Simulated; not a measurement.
# Pt, BLYP: a self-consistent calculation at fixed positions

Program: an electronic-structure code (development build), plane waves with its own PAW datasets. The system is an isolated atom, molecule or cluster in a periodic box.

## Input

Lengths are in Å, energies in eV and positions fractional. Keys for the starting density, mixing and convergence are left out.

```yaml
crystal:
  lattice:
    - [8.811252, 0.0, 0.0]
    - [0.0, 8.63687, 0.0]
    - [0.0, 0.0, 10.145731]
  atoms:
    - { symbol: Pt, position: [0.651744, 0.717376, 0.251528] }
kpoints:
  mp_grid: { grid: [1, 1, 1], shift: [0.0, 0.0, 0.0] }
magnetization:
  spin_polarized: false
scf:
  occupations: { method: gaussian, width: 0.0141 }
  lower_state_search: "off"
hamiltonian:
  pseudopotentials: { kind: paw }
  xc: blyp
basis:
  ecutwfc: 420
```

## Result

- Free energy: -12544.1577 eV per cell, -12544.1577 eV per atom (its zero depends on the PAW datasets)
- Energy extrapolated to zero smearing: -12544.1480 eV per cell
- Valence electrons: 18
- k-points at the start of the run: 1
- Spin: not polarised

Electrons near each atom are the smooth valence density's integral over a sphere (radii in Å: Pt 1.40). The spheres may overlap, only waves up to 11 Å⁻¹ are summed, and the values aren't ionic charges.

| Atom | Electrons |
|---|---|
| Pt 1 | 16.49 |

Long-wave Fourier components of the smooth valence density, as its integral over the cell times exp(-iG·r), in electrons:

| h k l | d, Å | Re | Im |
|---|---|---|---|
| 0 0 1 | 10.146 | -0.16 | -17.1 |
| 1 0 0 | 8.811 | -9.76 | 13.7 |
| 0 1 0 | 8.637 | -3.42 | 16.5 |
| 1 0 1 | 6.653 | 13.2 | 9.18 |
| 1 0 -1 | 6.653 | -13.0 | -9.43 |
| 0 1 1 | 6.577 | 15.7 | 3.11 |
| 0 1 -1 | 6.577 | -15.7 | -3.41 |
| 1 1 0 | 6.168 | -10.7 | -11.6 |
| 1 -1 0 | 6.168 | 14.5 | 6.33 |
| 1 1 1 | 5.270 | -10.9 | 10.4 |
| 1 1 -1 | 5.270 | 11.1 | -10.1 |
| 1 -1 1 | 5.270 | 5.91 | -13.9 |
| 1 -1 -1 | 5.270 | -6.18 | 13.8 |
| 0 0 2 | 5.073 | -14.9 | 0.29 |

This state isn't known to be the ground state.
